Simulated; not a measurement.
# Si6Nb3, r2SCAN: a self-consistent calculation at fixed positions

Program: an electronic-structure code (development build), plane waves with its own PAW datasets. The cell is a known structure type with other elements put in, at an estimated volume. It was generated, and needn't be a real material.

## Input

Lengths are in Å, energies in eV and positions fractional. Keys for the starting density, mixing and convergence are left out.

```yaml
crystal:
  lattice:
    - [4.771409, 0.0, 0.0]
    - [-2.385704, 4.132162, 0.0]
    - [0.0, 0.0, 6.549815]
  atoms:
    - { symbol: Si, position: [0.167, 0.334, 0.5] }
    - { symbol: Si, position: [0.833, 0.167, 0.83333] }
    - { symbol: Si, position: [0.666, 0.833, 0.16667] }
    - { symbol: Si, position: [0.833, 0.666, 0.5] }
    - { symbol: Si, position: [0.167, 0.833, 0.83333] }
    - { symbol: Si, position: [0.334, 0.167, 0.16667] }
    - { symbol: Nb, position: [0.5, 0.0, 0.5] }
    - { symbol: Nb, position: [0.5, 0.5, 0.83333] }
    - { symbol: Nb, position: [0.0, 0.5, 0.16667] }
kpoints:
  mp_grid: { grid: [4, 4, 3], shift: [0.0, 0.0, 0.5] }
magnetization:
  spin_polarized: false
scf:
  occupations: { method: gaussian, width: 0.1965 }
  lower_state_search: "off"
hamiltonian:
  pseudopotentials: { kind: paw }
  xc: r2scan
basis:
  ecutwfc: 500
```

## Result

- Free energy: -17530.0100 eV per cell, -1947.7789 eV per atom (its zero depends on the PAW datasets)
- Energy extrapolated to zero smearing: -17529.9839 eV per cell
- Valence electrons: 63
- k-points at the start of the run: 8
- Spin: not polarised

Electrons near each atom are the smooth valence density's integral over a sphere (radii in Å: Si 1.40, Nb 1.40). The spheres may overlap, only waves up to 11 Å⁻¹ are summed, and the values aren't ionic charges.

| Atom | Electrons |
|---|---|
| Si 1 | 3.68 |
| Si 2 | 3.68 |
| Si 3 | 3.68 |
| Si 4 | 3.68 |
| Si 5 | 3.68 |
| Si 6 | 3.68 |
| Nb 7 | 11.66 |
| Nb 8 | 11.66 |
| Nb 9 | 11.66 |

Long-wave Fourier components of the smooth valence density, as its integral over the cell times exp(-iG·r), in electrons:

| h k l | d, Å | Re | Im |
|---|---|---|---|
| 0 1 0 | 4.132 | -6.99 | 0.00 |
| 1 0 0 | 4.132 | -6.99 | 0.00 |
| 1 -1 0 | 4.132 | -6.99 | 0.00 |
| 1 0 1 | 3.495 | 6.42 | -11.1 |
| 1 0 -1 | 3.495 | 6.42 | 11.1 |
| 1 -1 1 | 3.495 | 6.42 | 11.1 |
| 1 -1 -1 | 3.495 | 6.42 | -11.1 |
| 0 1 1 | 3.495 | -12.8 | 0.00 |
| 0 1 -1 | 3.495 | -12.8 | 0.00 |
| 0 1 2 | 2.567 | 9.95 | 0.00 |
| 0 1 -2 | 2.567 | 9.95 | 0.00 |
| 1 0 2 | 2.567 | -4.97 | -8.62 |
| 1 0 -2 | 2.567 | -4.97 | 8.62 |
| 1 -1 2 | 2.567 | -4.97 | 8.62 |

This state isn't known to be the ground state.
